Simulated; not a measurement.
# P4Cu2Y2, r2SCAN: a self-consistent calculation at fixed positions

Program: an electronic-structure code (development build), plane waves with its own PAW datasets. The cell is disordered. It was generated, and needn't be a real material.

## Input

Lengths are in Å, energies in eV and positions fractional. Keys for the starting density, mixing and convergence are left out.

```yaml
crystal:
  lattice:
    - [4.642091, 0.403995, -0.411259]
    - [-0.016859, 5.07988, -1.276173]
    - [-0.786295, 0.641529, 5.710585]
  atoms:
    - { symbol: P, position: [0.87475, 0.272223, 0.215721] }
    - { symbol: P, position: [0.591312, 0.33515, 0.474601] }
    - { symbol: Cu, position: [0.216767, 0.566954, 0.202304] }
    - { symbol: Cu, position: [0.922359, 0.347511, 0.84213] }
    - { symbol: "Y", position: [0.809035, 0.863805, 0.881014] }
    - { symbol: "Y", position: [0.216512, 0.007018, 0.540786] }
    - { symbol: P, position: [0.027876, 0.539115, 0.540403] }
    - { symbol: P, position: [0.692828, 0.67646, 0.251741] }
kpoints:
  mp_grid: { grid: [4, 4, 3], shift: [0.5, 0.5, 0.5] }
magnetization:
  spin_polarized: false
scf:
  occupations: { method: gaussian, width: 0.0142 }
  lower_state_search: "off"
hamiltonian:
  pseudopotentials: { kind: paw }
  xc: r2scan
basis:
  ecutwfc: 500
```

## Result

- Free energy: -24016.0948 eV per cell, -3002.0119 eV per atom (its zero depends on the PAW datasets)
- Energy extrapolated to zero smearing: -24016.0947 eV per cell
- Valence electrons: 80
- k-points at the start of the run: 24
- Spin: not polarised

Electrons near each atom are the smooth valence density's integral over a sphere (radii in Å: P 1.39, Cu 1.40, Y 1.40). The spheres may overlap, only waves up to 11 Å⁻¹ are summed, and the values aren't ionic charges.

| Atom | Electrons |
|---|---|
| P 1 | 5.34 |
| P 2 | 4.98 |
| Cu 3 | 19.06 |
| Cu 4 | 19.06 |
| Y 5 | 9.15 |
| Y 6 | 9.11 |
| P 7 | 5.33 |
| P 8 | 5.08 |

Long-wave Fourier components of the smooth valence density, as its integral over the cell times exp(-iG·r), in electrons:

| h k l | d, Å | Re | Im |
|---|---|---|---|
| 0 0 1 | 5.632 | 6.23 | -1.13 |
| 0 1 0 | 5.177 | -19.3 | -3.77 |
| 1 0 0 | 4.559 | 24.4 | -2.55 |
| 0 1 -1 | 4.048 | -22.2 | -12.3 |
| 1 0 -1 | 3.953 | 28.5 | -0.92 |
| 0 1 1 | 3.612 | 4.29 | 11.1 |
| 1 1 0 | 3.559 | -0.66 | -2.28 |
| 1 1 -1 | 3.390 | -24.3 | 10.3 |
| 1 -1 0 | 3.298 | -17.2 | 14.2 |
| 1 0 1 | 3.239 | -9.93 | 18.5 |
| 1 -1 -1 | 2.941 | -12.2 | 14.9 |
| 0 0 2 | 2.816 | -12.8 | 6.54 |
| 1 -1 1 | 2.760 | 0.16 | 14.3 |
| 1 1 1 | 2.732 | 18.4 | -3.27 |

This state isn't known to be the ground state.
